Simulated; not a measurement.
# K3BI6, r2SCAN +U: a self-consistent calculation at fixed positions

Program: an electronic-structure code (development build), plane waves with its own PAW datasets. The cell is a known structure type with other elements put in, then strained and with its atoms displaced. It was generated, and needn't be a real material.

## Input

Lengths are in Å, energies in eV and positions fractional. Keys for the starting density, mixing and convergence are left out.

```yaml
crystal:
  lattice:
    - [0.037449, 5.372563, 5.321254]
    - [5.275431, -0.047634, 5.406337]
    - [5.20813, 5.390345, 0.019667]
  atoms:
    - { symbol: K, position: [0.222858, 0.279656, 0.227156] }
    - { symbol: K, position: [0.693872, 0.778619, 0.751331] }
    - { symbol: K, position: [0.006276, 0.011649, 0.9666] }
    - { symbol: B, position: [0.480348, 0.512449, 0.487634] }
    - { symbol: I, position: [0.690775, 0.319641, 0.294659] }
    - { symbol: I, position: [0.336915, 0.705059, 0.29639] }
    - { symbol: I, position: [0.282762, 0.745031, 0.66559] }
    - { symbol: I, position: [0.717892, 0.302842, 0.693357] }
    - { symbol: I, position: [0.268164, 0.309305, 0.686411] }
    - { symbol: I, position: [0.707329, 0.734612, 0.293847] }
kpoints:
  mp_grid: { grid: [3, 3, 3], shift: [0.5, 0.5, 0.5] }
magnetization:
  spin_polarized: false
scf:
  occupations: { method: methfessel_paxton, width: 0.0758 }
  lower_state_search: "off"
hamiltonian:
  pseudopotentials: { kind: paw }
  xc: r2scan
  hubbard:
    projectors: all-electron-ortho-atomic
    sites: [{ species: I, l: p, u_eff: 1.16 }]
basis:
  ecutwfc: 500
```

## Result

- Free energy: -49947.0149 eV per cell, -4994.7015 eV per atom (its zero depends on the PAW datasets)
- Energy extrapolated to zero smearing: -49947.0149 eV per cell
- Valence electrons: 132
- k-points at the start of the run: 14
- Spin: not polarised

Electrons near each atom are the smooth valence density's integral over a sphere (radii in Å: K 1.40, B 1.15, I 1.40). The spheres may overlap, only waves up to 11 Å⁻¹ are summed, and the values aren't ionic charges.

| Atom | Electrons |
|---|---|
| K 1 | 7.79 |
| K 2 | 7.80 |
| K 3 | 7.95 |
| B 4 | 3.75 |
| I 5 | 15.49 |
| I 6 | 15.76 |
| I 7 | 15.44 |
| I 8 | 15.30 |
| I 9 | 15.33 |
| I 10 | 15.36 |

Eigenvalues of the Hubbard occupation matrices (for one spin):

- I 5 5p: 0.68 0.97 0.97
- I 6 5p: 0.67 0.96 0.96
- I 7 5p: 0.71 0.96 0.97
- I 8 5p: 0.80 0.97 0.97
- I 9 5p: 0.72 0.97 0.97
- I 10 5p: 0.80 0.97 0.97

Long-wave Fourier components of the smooth valence density, as its integral over the cell times exp(-iG·r), in electrons:

| h k l | d, Å | Re | Im |
|---|---|---|---|
| 0 1 0 | 6.227 | -17.5 | 2.23 |
| 1 1 1 | 6.154 | -18.4 | 2.40 |
| 0 0 1 | 6.121 | -24.6 | -0.89 |
| 1 0 0 | 6.095 | -20.7 | -0.08 |
| 1 0 1 | 5.405 | 29.6 | 9.82 |
| 1 1 0 | 5.353 | 25.2 | -9.12 |
| 0 1 1 | 5.222 | 28.7 | 2.46 |
| 0 1 -1 | 3.826 | 1.95 | -7.43 |
| 2 1 1 | 3.781 | 2.75 | 11.6 |
| 1 2 1 | 3.776 | 0.72 | 2.42 |
| 1 -1 0 | 3.766 | 3.21 | 7.63 |
| 1 1 2 | 3.745 | 6.72 | 6.29 |
| 1 0 -1 | 3.702 | 3.11 | -3.47 |
| 1 -1 1 | 3.268 | 11.8 | -4.56 |

This state isn't known to be the ground state.
